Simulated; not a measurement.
# Si2Yb, r2SCAN: a self-consistent calculation at fixed positions

Program: an electronic-structure code (development build), plane waves with its own PAW datasets. The cell is a known structure type with other elements put in, then strained and with its atoms displaced. It was generated, and needn't be a real material.

## Input

Lengths are in Å, energies in eV and positions fractional. Keys for the starting density, mixing and convergence are left out.

```yaml
crystal:
  lattice:
    - [1.846167, 3.221129, -0.003249]
    - [-1.913346, 3.259915, -0.008672]
    - [0.005836, -0.007407, 4.071661]
  atoms:
    - { symbol: Si, position: [0.380459, 0.347555, 0.49045] }
    - { symbol: Si, position: [0.692834, 0.625581, 0.479891] }
    - { symbol: Yb, position: [0.032292, 0.990321, 0.00503] }
kpoints:
  mp_grid: { grid: [6, 6, 5], shift: [0.5, 0.0, 0.0] }
magnetization:
  spin_polarized: false
scf:
  occupations: { method: fermi_dirac }
  lower_state_search: "off"
hamiltonian:
  pseudopotentials: { kind: paw }
  xc: r2scan
basis:
  ecutwfc: 500
```

## Result

- Free energy: -15084.1995 eV per cell, -5028.0665 eV per atom (its zero depends on the PAW datasets)
- Energy extrapolated to zero smearing: -15084.1772 eV per cell
- Valence electrons: 32
- k-points at the start of the run: 90
- Spin: not polarised

Electrons near each atom are the smooth valence density's integral over a sphere (radii in Å: Si 1.40, Yb 1.40). The spheres may overlap, only waves up to 11 Å⁻¹ are summed, and the values aren't ionic charges.

| Atom | Electrons |
|---|---|
| Si 1 | 4.18 |
| Si 2 | 4.18 |
| Yb 3 | 22.24 |

Long-wave Fourier components of the smooth valence density, as its integral over the cell times exp(-iG·r), in electrons:

| h k l | d, Å | Re | Im |
|---|---|---|---|
| 0 0 1 | 4.072 | 15.0 | -1.01 |
| 0 1 0 | 3.281 | 15.4 | 0.89 |
| 1 1 0 | 3.240 | 16.3 | -2.33 |
| 1 0 0 | 3.223 | 15.3 | -3.10 |
| 0 1 -1 | 2.560 | 15.6 | 1.36 |
| 0 1 1 | 2.549 | 15.6 | 0.58 |
| 1 1 -1 | 2.540 | 14.9 | -1.69 |
| 1 1 1 | 2.531 | 14.6 | -2.54 |
| 1 0 1 | 2.528 | 15.0 | -3.50 |
| 1 0 -1 | 2.526 | 15.0 | -2.70 |
| 0 0 2 | 2.036 | 12.2 | -0.72 |
| 1 2 0 | 1.890 | 10.9 | -0.89 |
| 1 -1 0 | 1.879 | 10.5 | -2.83 |
| 2 1 0 | 1.856 | 9.99 | -3.58 |

This state isn't known to be the ground state.
